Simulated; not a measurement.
# Tl3S3As, BLYP: a self-consistent calculation at fixed positions

Program: an electronic-structure code (development build), plane waves with its own PAW datasets. The cell is a slab in vacuum. It was generated, and needn't be a real material.

## Input

Lengths are in Å, energies in eV and positions fractional. Keys for the starting density, mixing and convergence are left out.

```yaml
crystal:
  lattice:
    - [5.984536, 0.0, 0.0]
    - [-1.794633, 5.668949, 0.0]
    - [0.0, 0.0, 20.32621236]
  atoms:
    - { symbol: Tl, position: [0.126116, 0.145092, 0.41817924] }
    - { symbol: Tl, position: [0.26221, 0.868422, 0.58182076] }
    - { symbol: Tl, position: [0.917679, 0.299139, 0.58035174] }
    - { symbol: S, position: [0.450283, 0.411157, 0.53952465] }
    - { symbol: S, position: [0.907896, 0.508305, 0.43780216] }
    - { symbol: S, position: [0.555243, 0.908449, 0.43748534] }
    - { symbol: As, position: [0.581236, 0.579778, 0.45445862] }
kpoints:
  mp_grid: { grid: [3, 3, 1], shift: [0.5, 0.5, 0.0] }
magnetization:
  spin_polarized: false
scf:
  occupations: { method: gaussian, width: 0.2752 }
  lower_state_search: "off"
hamiltonian:
  pseudopotentials: { kind: paw }
  xc: blyp
efield:
  axis: 3
  dipole_correction: true
  amplitude: -0.174
basis:
  ecutwfc: 420
```

## Result

- Free energy: -42002.7417 eV per cell, -6000.3917 eV per atom (its zero depends on the PAW datasets)
- Energy extrapolated to zero smearing: -42002.6860 eV per cell
- Valence electrons: 72
- k-points at the start of the run: 5
- Spin: not polarised

Electrons near each atom are the smooth valence density's integral over a sphere (radii in Å: Tl 1.40, S 1.32, As 1.40). The spheres may overlap, only waves up to 11 Å⁻¹ are summed, and the values aren't ionic charges.

| Atom | Electrons |
|---|---|
| Tl 1 | 11.16 |
| Tl 2 | 11.14 |
| Tl 3 | 11.16 |
| S 4 | 5.50 |
| S 5 | 5.34 |
| S 6 | 5.42 |
| As 7 | 14.82 |

Long-wave Fourier components of the smooth valence density, as its integral over the cell times exp(-iG·r), in electrons:

| h k l | d, Å | Re | Im |
|---|---|---|---|
| 0 0 1 | 20.326 | -64.3 | -1.07 |
| 0 0 2 | 10.163 | 44.0 | 2.74 |
| 0 0 3 | 6.775 | -17.9 | -5.10 |
| 1 0 0 | 5.705 | -0.76 | -3.60 |
| 0 1 0 | 5.669 | -6.00 | -4.00 |
| 1 0 1 | 5.493 | 4.83 | 5.10 |
| 1 0 -1 | 5.493 | -0.64 | -0.26 |
| 0 1 1 | 5.461 | 7.12 | 4.32 |
| 0 1 -1 | 5.461 | 6.11 | 1.71 |
| 0 0 4 | 5.082 | -6.14 | 7.75 |
| 1 0 2 | 4.975 | -10.5 | -4.36 |
| 1 0 -2 | 4.975 | -0.40 | 5.53 |
| 0 1 2 | 4.951 | -9.49 | -3.11 |
| 0 1 -2 | 4.951 | -6.71 | 2.16 |

This state isn't known to be the ground state.
